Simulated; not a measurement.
# Rb2KF6V, BLYP: a self-consistent calculation at fixed positions

Program: an electronic-structure code (development build), plane waves with its own PAW datasets. The cell is a slab in vacuum. It was generated, and needn't be a real material.

## Input

Lengths are in Å, energies in eV and positions fractional. Keys for the starting density, mixing and convergence are left out.

```yaml
crystal:
  lattice:
    - [6.125087, 0.0, 0.0]
    - [3.149587, -5.319308, 0.0]
    - [0.0, 0.0, 20.66400119]
  atoms:
    - { symbol: Rb, position: [0.578363, 0.525117, 0.58865663] }
    - { symbol: Rb, position: [0.857777, 0.879183, 0.46639843] }
    - { symbol: K, position: [0.546596, 0.553389, 0.41134338] }
    - { symbol: F, position: [0.058013, 0.525561, 0.57929405] }
    - { symbol: F, position: [0.364438, 0.348366, 0.47547162] }
    - { symbol: F, position: [0.348572, 0.910808, 0.47206794] }
    - { symbol: F, position: [0.105755, 0.031175, 0.58047583] }
    - { symbol: F, position: [0.560503, 0.020637, 0.57664716] }
    - { symbol: F, position: [0.917169, 0.345009, 0.47537693] }
    - { symbol: V, position: [0.236693, 0.208274, 0.52841841] }
kpoints:
  mp_grid: { grid: [4, 4, 1], shift: [0.0, 0.0, 0.0] }
magnetization:
  spin_polarized: false
scf:
  occupations: { method: fermi_dirac }
  lower_state_search: "off"
hamiltonian:
  pseudopotentials: { kind: paw }
  xc: blyp
efield:
  axis: 3
  dipole_correction: true
basis:
  ecutwfc: 420
```

## Result

- Free energy: -15896.9792 eV per cell, -1589.6979 eV per atom (its zero depends on the PAW datasets)
- Energy extrapolated to zero smearing: -15896.7814 eV per cell
- Valence electrons: 82
- k-points at the start of the run: 10
- Spin: not polarised

Electrons near each atom are the smooth valence density's integral over a sphere (radii in Å: Rb 1.40, K 1.40, F 0.96, V 1.40). The spheres may overlap, only waves up to 11 Å⁻¹ are summed, and the values aren't ionic charges.

| Atom | Electrons |
|---|---|
| Rb 1 | 7.43 |
| Rb 2 | 7.44 |
| K 3 | 7.93 |
| F 4 | 6.67 |
| F 5 | 6.76 |
| F 6 | 6.73 |
| F 7 | 6.67 |
| F 8 | 6.67 |
| F 9 | 6.71 |
| V 10 | 12.91 |

Long-wave Fourier components of the smooth valence density, as its integral over the cell times exp(-iG·r), in electrons:

| h k l | d, Å | Re | Im |
|---|---|---|---|
| 0 0 1 | 20.664 | -75.3 | 7.11 |
| 0 0 2 | 10.332 | 57.5 | -11.8 |
| 0 0 3 | 6.888 | -34.2 | 12.1 |
| 1 1 0 | 5.346 | -9.22 | -10.5 |
| 0 1 0 | 5.319 | -0.99 | -10.8 |
| 1 0 0 | 5.271 | -4.66 | -11.4 |
| 1 1 1 | 5.175 | 9.86 | 4.49 |
| 1 1 -1 | 5.175 | 9.78 | 14.2 |
| 0 0 4 | 5.166 | 11.9 | -7.86 |
| 0 1 1 | 5.151 | 2.78 | 13.8 |
| 0 1 -1 | 5.151 | -2.95 | 8.13 |
| 1 0 1 | 5.107 | 6.64 | 14.3 |
| 1 0 -1 | 5.107 | 0.38 | 8.49 |
| 1 1 2 | 4.748 | -11.2 | 2.30 |

This state isn't known to be the ground state.
